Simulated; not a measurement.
# NbCl3, PBEsol with spin-orbit coupling: a self-consistent calculation at fixed positions

Program: an electronic-structure code (development build), plane waves with its own PAW datasets. The cell is a known structure type with other elements put in, at an estimated volume. It was generated, and needn't be a real material.

## Input

Lengths are in Å, energies in eV and positions fractional. Keys for the starting density, mixing and convergence are left out.

```yaml
crystal:
  lattice:
    - [4.901476, 0.0, 0.0]
    - [0.0, 4.901476, 0.0]
    - [0.0, 0.0, 4.901476]
  atoms:
    - { symbol: Nb, position: [0.0, 0.0, 0.0], spin: 1, spin_axis: [0.57659, 0.81099, 0.09922] }
    - { symbol: Cl, position: [0.5, 0.0, 0.0] }
    - { symbol: Cl, position: [0.0, 0.5, 0.0] }
    - { symbol: Cl, position: [0.0, 0.0, 0.5] }
kpoints:
  mp_grid: { grid: [4, 4, 4], shift: [0.5, 0.5, 0.5] }
magnetization:
  noncollinear: true
  spin_orbit: true
scf:
  occupations: { method: fermi_dirac, width: 0.0766 }
hamiltonian:
  pseudopotentials: { kind: paw_fr }
  xc: pbesol
basis:
  ecutwfc: 420
```

## Result

- Free energy: -7682.9860 eV per cell, -1920.7465 eV per atom (its zero depends on the PAW datasets)
- Energy extrapolated to zero smearing: -7682.9466 eV per cell
- Valence electrons: 34
- k-points at the start of the run: 32
- Spin: spinor wavefunctions
- Total spin moment of the cell: about (0.3, 0.4, 0.0) μB

Electrons near each atom are the smooth valence density's integral over a sphere (radii in Å: Nb 1.40, Cl 1.28). The spheres may overlap, only waves up to 11 Å⁻¹ are summed, and the values aren't ionic charges. The spin moments are the program's own, under a smooth weight round each atom that overlaps its neighbours', so an atom can show some of a neighbour's spin and they needn't add up to the total.

| Atom | Electrons | Spin moment (x, y, z), μB |
|---|---|---|
| Nb 1 | 11.29 | 0.15, 0.21, 0.03 |
| Cl 2 | 6.27 | 0.01, 0.02, 0.00 |
| Cl 3 | 6.27 | 0.01, 0.02, 0.00 |
| Cl 4 | 6.27 | 0.01, 0.02, 0.00 |

Long-wave Fourier components of the smooth valence density, as the integral over the cell of the density times exp(-iG·r), in electrons:

| h k l | d, Å | Re | Im |
|---|---|---|---|
| 0 0 1 | 4.902 | 15.1 | 0.00 |
| 0 1 0 | 4.902 | 15.1 | 0.00 |
| 1 0 0 | 4.902 | 15.1 | 0.00 |
| 0 1 1 | 3.466 | 3.53 | 0.00 |
| 0 1 -1 | 3.466 | 3.53 | 0.00 |
| 1 0 1 | 3.466 | 3.53 | 0.00 |
| 1 0 -1 | 3.466 | 3.53 | 0.00 |
| 1 1 0 | 3.466 | 3.53 | 0.00 |
| 1 -1 0 | 3.466 | 3.53 | 0.00 |
| 1 1 1 | 2.830 | -3.23 | 0.00 |
| 1 1 -1 | 2.830 | -3.23 | 0.00 |
| 1 -1 1 | 2.830 | -3.23 | 0.00 |
| 1 -1 -1 | 2.830 | -3.23 | 0.00 |
| 0 0 2 | 2.451 | 12.5 | 0.00 |

This state isn't known to be the ground state.
